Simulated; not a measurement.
# P2Eu2Au2, r2SCAN +U: a self-consistent calculation at fixed positions

Program: an electronic-structure code (development build), plane waves with its own PAW datasets. The cell is a slab in vacuum. It was generated, and needn't be a real material.

## Input

Lengths are in Å, energies in eV and positions fractional. Keys for the starting density, mixing and convergence are left out.

```yaml
crystal:
  lattice:
    - [4.255734, 0.0, 0.0]
    - [2.138175, -3.687896, 0.0]
    - [0.0, 0.0, 23.34405861]
  atoms:
    - { symbol: P, position: [0.727866, 0.680097, 0.37727917] }
    - { symbol: P, position: [0.335076, 0.303791, 0.53518844] }
    - { symbol: Eu, position: [0.97728, 0.035166, 0.63588166] }
    - { symbol: Eu, position: [0.06854, 0.982595, 0.45674126] }
    - { symbol: Au, position: [0.699926, 0.698884, 0.54745426] }
    - { symbol: Au, position: [0.385691, 0.307884, 0.36411835] }
  symmetry: { detect: false, time_reversal: true }
kpoints:
  mp_grid: { grid: [5, 5, 1], shift: [0.0, 0.0, 0.0] }
magnetization:
  spin_polarized: true
scf:
  occupations: { method: fermi_dirac, width: 0.0161 }
  lower_state_search: "off"
hamiltonian:
  pseudopotentials: { kind: paw }
  xc: r2scan
  hubbard:
    projectors: all-electron-ortho-atomic
    sites: [{ species: Eu, l: f, u_eff: 4.04 }]
efield:
  axis: 3
  dipole_correction: true
basis:
  ecutwfc: 500
```

## Result

- Free energy: -45408.6165 eV per cell, -7568.1027 eV per atom (its zero depends on the PAW datasets)
- Energy extrapolated to zero smearing: -45408.6162 eV per cell
- Valence electrons: 82
- k-points at the start of the run: 13
- Spin: collinear
- Total spin moment of the cell: about -14.7 μB

Electrons near each atom are the smooth valence density's integral over a sphere (radii in Å: P 1.39, Eu 1.40, Au 1.40). The spheres may overlap, only waves up to 11 Å⁻¹ are summed, and the values aren't ionic charges. The spin moments are the program's own, from other spheres that don't overlap.

| Atom | Electrons | Spin moment, μB |
|---|---|---|
| P 1 | 4.61 | 0.08 |
| P 2 | 4.85 | 0.01 |
| Eu 3 | 14.81 | -7.04 |
| Eu 4 | 14.89 | -6.81 |
| Au 5 | 18.15 | 0.01 |
| Au 6 | 17.93 | 0.03 |

Long-wave Fourier components of the smooth valence density, as the integral over the cell of the density times exp(-iG·r), in electrons:

| h k l | d, Å | Re | Im |
|---|---|---|---|
| 0 0 1 | 23.344 | -65.9 | -2.91 |
| 0 0 2 | 11.672 | 28.7 | 2.91 |
| 0 0 3 | 7.781 | 5.40 | 0.87 |
| 0 0 4 | 5.836 | -18.2 | -6.33 |
| 0 0 5 | 4.669 | 9.38 | 9.86 |
| 0 0 6 | 3.891 | 6.74 | -9.30 |
| 1 1 0 | 3.691 | 2.56 | 0.71 |
| 0 1 0 | 3.688 | 11.3 | -1.09 |
| 1 0 0 | 3.682 | 5.45 | 1.21 |
| 1 1 1 | 3.645 | 9.15 | 9.49 |
| 1 1 -1 | 3.645 | -11.3 | -4.54 |
| 0 1 1 | 3.643 | -18.3 | 5.28 |
| 0 1 -1 | 3.643 | -0.24 | -11.0 |
| 1 0 1 | 3.637 | -15.8 | 9.36 |

This state isn't known to be the ground state.
